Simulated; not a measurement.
# C4N2H8, r2SCAN: a self-consistent calculation at fixed positions

Program: an electronic-structure code (development build), plane waves with its own PAW datasets. The system is an isolated atom, molecule or cluster in a periodic box.

## Input

Lengths are in Å, energies in eV and positions fractional. Keys for the starting density, mixing and convergence are left out.

```yaml
crystal:
  lattice:
    - [16.452619, 0.0, 0.0]
    - [0.0, 14.837755, 0.0]
    - [0.0, 0.0, 15.699206]
  atoms:
    - { symbol: C, position: [0.451167456, 0.571537391, 0.588721721] }
    - { symbol: C, position: [0.45905444, 0.503915564, 0.517212043] }
    - { symbol: "N", position: [0.384269178, 0.475817038, 0.47145347] }
    - { symbol: C, position: [0.529459593, 0.468848785, 0.497403414] }
    - { symbol: C, position: [0.599298452, 0.437832505, 0.473806477] }
    - { symbol: "N", position: [0.605415163, 0.37342928, 0.401986133] }
    - { symbol: H, position: [0.511836899, 0.602464924, 0.594822215] }
    - { symbol: H, position: [0.407080384, 0.62657072, 0.571851322] }
    - { symbol: H, position: [0.434318887, 0.543034699, 0.647061643] }
    - { symbol: H, position: [0.336776303, 0.491797096, 0.510407161] }
    - { symbol: H, position: [0.386859475, 0.406674361, 0.468374121] }
    - { symbol: H, position: [0.655203386, 0.45731318, 0.506061812] }
    - { symbol: H, position: [0.575004194, 0.402615369, 0.352938357] }
    - { symbol: H, position: [0.663223697, 0.374425896, 0.380400377] }
kpoints:
  mp_grid: { grid: [1, 1, 1], shift: [0.0, 0.0, 0.0] }
magnetization:
  spin_polarized: false
scf:
  occupations: { method: fermi_dirac, width: 0.0241 }
  lower_state_search: "off"
hamiltonian:
  pseudopotentials: { kind: paw }
  xc: r2scan
basis:
  ecutwfc: 500
```

## Result

- Free energy: -1900.6371 eV per cell, -135.7598 eV per atom (its zero depends on the PAW datasets)
- Energy extrapolated to zero smearing: -1900.6369 eV per cell
- Valence electrons: 34
- k-points at the start of the run: 1
- Spin: not polarised

Electrons near each atom are the smooth valence density's integral over a sphere (radii in Å: C 1.06, N 1.02, H 0.66). The spheres may overlap, only waves up to 11 Å⁻¹ are summed, and the values aren't ionic charges.

| Atom | Electrons |
|---|---|
| C 1 | 4.65 |
| C 2 | 4.69 |
| N 3 | 5.40 |
| C 4 | 4.80 |
| C 5 | 4.68 |
| N 6 | 5.42 |
| H 7 | 0.86 |
| H 8 | 0.84 |
| H 9 | 0.92 |
| H 10 | 0.97 |
| H 11 | 0.94 |
| H 12 | 0.87 |
| H 13 | 0.97 |
| H 14 | 0.99 |

Long-wave Fourier components of the smooth valence density, as its integral over the cell times exp(-iG·r), in electrons:

| h k l | d, Å | Re | Im |
|---|---|---|---|
| 1 0 0 | 16.453 | -28.1 | 0.38 |
| 0 0 1 | 15.699 | -30.4 | -1.75 |
| 0 1 0 | 14.838 | -29.8 | -5.28 |
| 1 0 1 | 11.358 | 28.6 | 0.78 |
| 1 0 -1 | 11.358 | 21.7 | -0.51 |
| 1 1 0 | 11.019 | 29.0 | 4.27 |
| 1 -1 0 | 11.019 | 20.5 | -2.90 |
| 0 1 1 | 10.784 | 21.9 | 5.57 |
| 0 1 -1 | 10.784 | 31.9 | 3.73 |
| 1 1 1 | 9.019 | -24.2 | -5.54 |
| 1 1 -1 | 9.019 | -27.4 | -2.78 |
| 1 -1 1 | 9.019 | -25.5 | 3.42 |
| 1 -1 -1 | 9.019 | -12.3 | 1.08 |
| 2 0 0 | 8.226 | 14.2 | -0.17 |

This state isn't known to be the ground state.
